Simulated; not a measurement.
# Ga2Ca2N2, HSE06: a self-consistent calculation at fixed positions

Program: an electronic-structure code (development build), plane waves with its own PAW datasets. The cell matches entry 2106735 of the Crystallography Open Database, at 0.976 times its volume per atom.

## Input

Lengths are in Å, energies in eV and positions fractional. Keys for the starting density, mixing and convergence are left out.

```yaml
crystal:
  lattice:
    - [3.541322, 0.0, 0.0]
    - [0.0, 3.541322, 0.0]
    - [0.0, 0.0, 7.497286]
  atoms:
    - { symbol: Ga, position: [0.0, 0.5, 0.0839] }
    - { symbol: Ga, position: [0.5, 0.0, 0.9161] }
    - { symbol: Ca, position: [0.0, 0.5, 0.6503] }
    - { symbol: Ca, position: [0.5, 0.0, 0.3497] }
    - { symbol: "N", position: [0.0, 0.5, 0.33] }
    - { symbol: "N", position: [0.5, 0.0, 0.67] }
kpoints:
  mp_grid: { grid: [3, 3, 1], shift: [0, 0, 0] }
magnetization:
  spin_polarized: false
scf:
  occupations: { method: gaussian, width: 0.0125 }
hamiltonian:
  pseudopotentials: { kind: paw }
  xc: hse06
basis:
  ecutwfc: 420
```

## Result

The hybrid ran on the mesh above. Its free energy and density were then corrected to a 5×5×3 mesh, by adding the change that a PBE run showed between the two meshes.

- Free energy: -11973.9371 eV per cell, -1995.6562 eV per atom (its zero depends on the PAW datasets)
- Valence electrons: 56
- k-points at the start of the run: 3
- Spin: not polarised

Electrons near each atom are the smooth valence density's integral over a sphere (radii in Å: Ga 1.40, Ca 1.40, N 1.02). The spheres may overlap, only waves up to 11 Å⁻¹ are summed, and the values aren't ionic charges.

| Atom | Electrons |
|---|---|
| Ga 1 | 12.31 |
| Ga 2 | 12.31 |
| Ca 3 | 8.66 |
| Ca 4 | 8.66 |
| N 5 | 4.88 |
| N 6 | 4.88 |

Long-wave Fourier components of the smooth valence density, as its integral over the cell times exp(-iG·r), in electrons:

| h k l | d, Å | Re | Im |
|---|---|---|---|
| 0 0 1 | 7.497 | 5.82 | 0.00 |
| 0 0 2 | 3.749 | 1.46 | 0.00 |
| 0 1 1 | 3.202 | 0.00 | 6.26 |
| 0 1 -1 | 3.202 | 0.00 | -6.26 |
| 1 0 1 | 3.202 | 0.00 | -6.26 |
| 1 0 -1 | 3.202 | 0.00 | 6.26 |
| 0 1 2 | 2.574 | 0.00 | 18.5 |
| 0 1 -2 | 2.574 | 0.00 | -18.5 |
| 1 0 2 | 2.574 | 0.00 | -18.5 |
| 1 0 -2 | 2.574 | 0.00 | 18.5 |
| 1 1 0 | 2.504 | -31.7 | 0.00 |
| 1 -1 0 | 2.504 | -31.7 | 0.00 |
| 0 0 3 | 2.499 | 15.2 | 0.00 |
| 1 1 1 | 2.375 | -5.74 | 0.00 |

This state isn't known to be the ground state.
